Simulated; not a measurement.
# Bi8S6, PBE: a self-consistent calculation at fixed positions

Program: an electronic-structure code (development build), plane waves with its own PAW datasets. The cell is strained, with displaced atoms. It was generated, and needn't be a real material.

## Input

Lengths are in Å, energies in eV and positions fractional. Keys for the starting density, mixing and convergence are left out.

```yaml
crystal:
  lattice:
    - [6.23018, 3.631221, 0.06667]
    - [-2.076338, 3.630548, 0.051301]
    - [0.023996, -2.220046, 12.959195]
  atoms:
    - { symbol: Bi, position: [0.081837, 0.225182, 0.427024] }
    - { symbol: Bi, position: [0.54714, 0.82525, 0.42397] }
    - { symbol: Bi, position: [0.416715, 0.265268, 0.548128] }
    - { symbol: Bi, position: [0.931124, 0.750369, 0.569346] }
    - { symbol: Bi, position: [0.141682, 0.390537, 0.863475] }
    - { symbol: Bi, position: [0.650336, 0.890791, 0.860348] }
    - { symbol: Bi, position: [0.294622, 0.073354, 0.123945] }
    - { symbol: Bi, position: [0.863909, 0.596288, 0.1237] }
    - { symbol: S, position: [0.993576, 0.993259, 0.990941] }
    - { symbol: S, position: [0.501712, 0.542468, 0.003104] }
    - { symbol: S, position: [0.185061, 0.606052, 0.270257] }
    - { symbol: S, position: [0.746246, 0.120002, 0.253043] }
    - { symbol: S, position: [0.321159, 0.857582, 0.713855] }
    - { symbol: S, position: [0.760312, 0.385451, 0.720022] }
kpoints:
  mp_grid: { grid: [3, 4, 2], shift: [0.5, 0.0, 0.5] }
magnetization:
  spin_polarized: false
scf:
  occupations: { method: methfessel_paxton, width: 0.0278 }
  lower_state_search: "off"
hamiltonian:
  pseudopotentials: { kind: paw }
  xc: pbe
basis:
  ecutwfc: 420
```

## Result

- Free energy: -104583.8310 eV per cell, -7470.2736 eV per atom (its zero depends on the PAW datasets)
- Energy extrapolated to zero smearing: -104583.8306 eV per cell
- Valence electrons: 156
- k-points at the start of the run: 12
- Spin: not polarised

Electrons near each atom are the smooth valence density's integral over a sphere (radii in Å: Bi 1.40, S 1.32). The spheres may overlap, only waves up to 11 Å⁻¹ are summed, and the values aren't ionic charges.

| Atom | Electrons |
|---|---|
| Bi 1 | 12.88 |
| Bi 2 | 12.94 |
| Bi 3 | 13.03 |
| Bi 4 | 12.77 |
| Bi 5 | 12.57 |
| Bi 6 | 12.61 |
| Bi 7 | 12.62 |
| Bi 8 | 12.65 |
| S 9 | 5.32 |
| S 10 | 5.18 |
| S 11 | 5.14 |
| S 12 | 5.11 |
| S 13 | 5.06 |
| S 14 | 5.11 |

Long-wave Fourier components of the smooth valence density, as its integral over the cell times exp(-iG·r), in electrons:

| h k l | d, Å | Re | Im |
|---|---|---|---|
| 0 0 1 | 12.991 | -5.24 | -0.88 |
| 1 0 0 | 7.191 | 4.89 | -4.71 |
| 1 0 -1 | 6.499 | 8.66 | 6.71 |
| 0 0 2 | 6.496 | 20.8 | 0.92 |
| 1 0 1 | 6.104 | 1.19 | -1.37 |
| 1 0 -2 | 5.008 | -1.87 | 0.92 |
| 1 0 2 | 4.652 | -1.42 | -9.30 |
| 0 0 3 | 4.330 | -31.1 | -5.12 |
| 0 1 0 | 4.144 | 5.47 | 1.67 |
| 0 1 -1 | 4.112 | -2.38 | 6.57 |
| 1 0 -3 | 3.837 | 2.70 | -1.34 |
| 0 1 1 | 3.802 | -4.99 | -0.61 |
| 0 1 -2 | 3.730 | -0.53 | -6.10 |
| 1 1 -1 | 3.604 | 10.6 | -4.72 |

This state isn't known to be the ground state.
